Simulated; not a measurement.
# N4Si2Li6, a composed functional: a self-consistent calculation at fixed positions

Program: an electronic-structure code (development build), plane waves with its own PAW datasets. The cell is a known structure type with other elements put in, at an estimated volume. It was generated, and needn't be a real material.

## Input

Lengths are in Å, energies in eV and positions fractional. Keys for the starting density, mixing and convergence are left out.

```yaml
crystal:
  lattice:
    - [4.938327, 0.0, 0.0]
    - [0.0, 4.938327, 0.0]
    - [0.0, 0.0, 5.59312]
  atoms:
    - { symbol: "N", position: [0.2038, 0.2038, 0.0] }
    - { symbol: "N", position: [0.2962, 0.7038, 0.5] }
    - { symbol: "N", position: [0.7962, 0.7962, 0.0] }
    - { symbol: "N", position: [0.7038, 0.2962, 0.5] }
    - { symbol: Si, position: [0.0, 0.0, 0.0] }
    - { symbol: Si, position: [0.5, 0.5, 0.5] }
    - { symbol: Li, position: [0.0, 0.0, 0.5] }
    - { symbol: Li, position: [0.5, 0.5, 0.0] }
    - { symbol: Li, position: [0.0, 0.5, 0.25] }
    - { symbol: Li, position: [0.0, 0.5, 0.75] }
    - { symbol: Li, position: [0.5, 0.0, 0.25] }
    - { symbol: Li, position: [0.5, 0.0, 0.75] }
kpoints:
  mp_grid: { grid: [4, 4, 3], shift: [0.0, 0.0, 0.5] }
magnetization:
  spin_polarized: false
scf:
  occupations: { method: fermi_dirac }
  lower_state_search: "off"
hamiltonian:
  pseudopotentials: { kind: paw }
  xc: { exchange: r2scan, correlation: pbe }
total_charge: 1
basis:
  ecutwfc: 500
```

## Result

- Free energy: -4055.0592 eV per cell, -337.9216 eV per atom (its zero depends on the PAW datasets)
- Energy extrapolated to zero smearing: -4055.0215 eV per cell
- Valence electrons: 45
- k-points at the start of the run: 12
- Spin: not polarised

Electrons near each atom are the smooth valence density's integral over a sphere (radii in Å: N 1.02, Si 1.40, Li 1.40). The spheres may overlap, only waves up to 11 Å⁻¹ are summed, and the values aren't ionic charges.

| Atom | Electrons |
|---|---|
| N 1 | 5.18 |
| N 2 | 5.18 |
| N 3 | 5.18 |
| N 4 | 5.18 |
| Si 5 | 6.54 |
| Si 6 | 6.54 |
| Li 7 | 2.88 |
| Li 8 | 2.88 |
| Li 9 | 2.85 |
| Li 10 | 2.85 |
| Li 11 | 2.85 |
| Li 12 | 2.85 |

Long-wave Fourier components of the smooth valence density, as its integral over the cell times exp(-iG·r), in electrons:

| h k l | d, Å | Re | Im |
|---|---|---|---|
| 0 1 1 | 3.702 | 3.81 | 0.00 |
| 0 1 -1 | 3.702 | 3.81 | 0.00 |
| 1 0 1 | 3.702 | 3.81 | 0.00 |
| 1 0 -1 | 3.702 | 3.81 | 0.00 |
| 1 1 0 | 3.492 | 0.04 | 0.00 |
| 1 -1 0 | 3.492 | 0.04 | 0.00 |
| 1 1 1 | 2.962 | -13.2 | 0.00 |
| 1 1 -1 | 2.962 | -13.2 | 0.00 |
| 1 -1 1 | 2.962 | 13.2 | 0.00 |
| 1 -1 -1 | 2.962 | 13.2 | 0.00 |
| 0 0 2 | 2.797 | 11.4 | 0.00 |
| 0 2 0 | 2.469 | 1.33 | 0.00 |
| 2 0 0 | 2.469 | 1.33 | 0.00 |
| 1 2 0 | 2.208 | -5.49 | 0.00 |

This state isn't known to be the ground state.
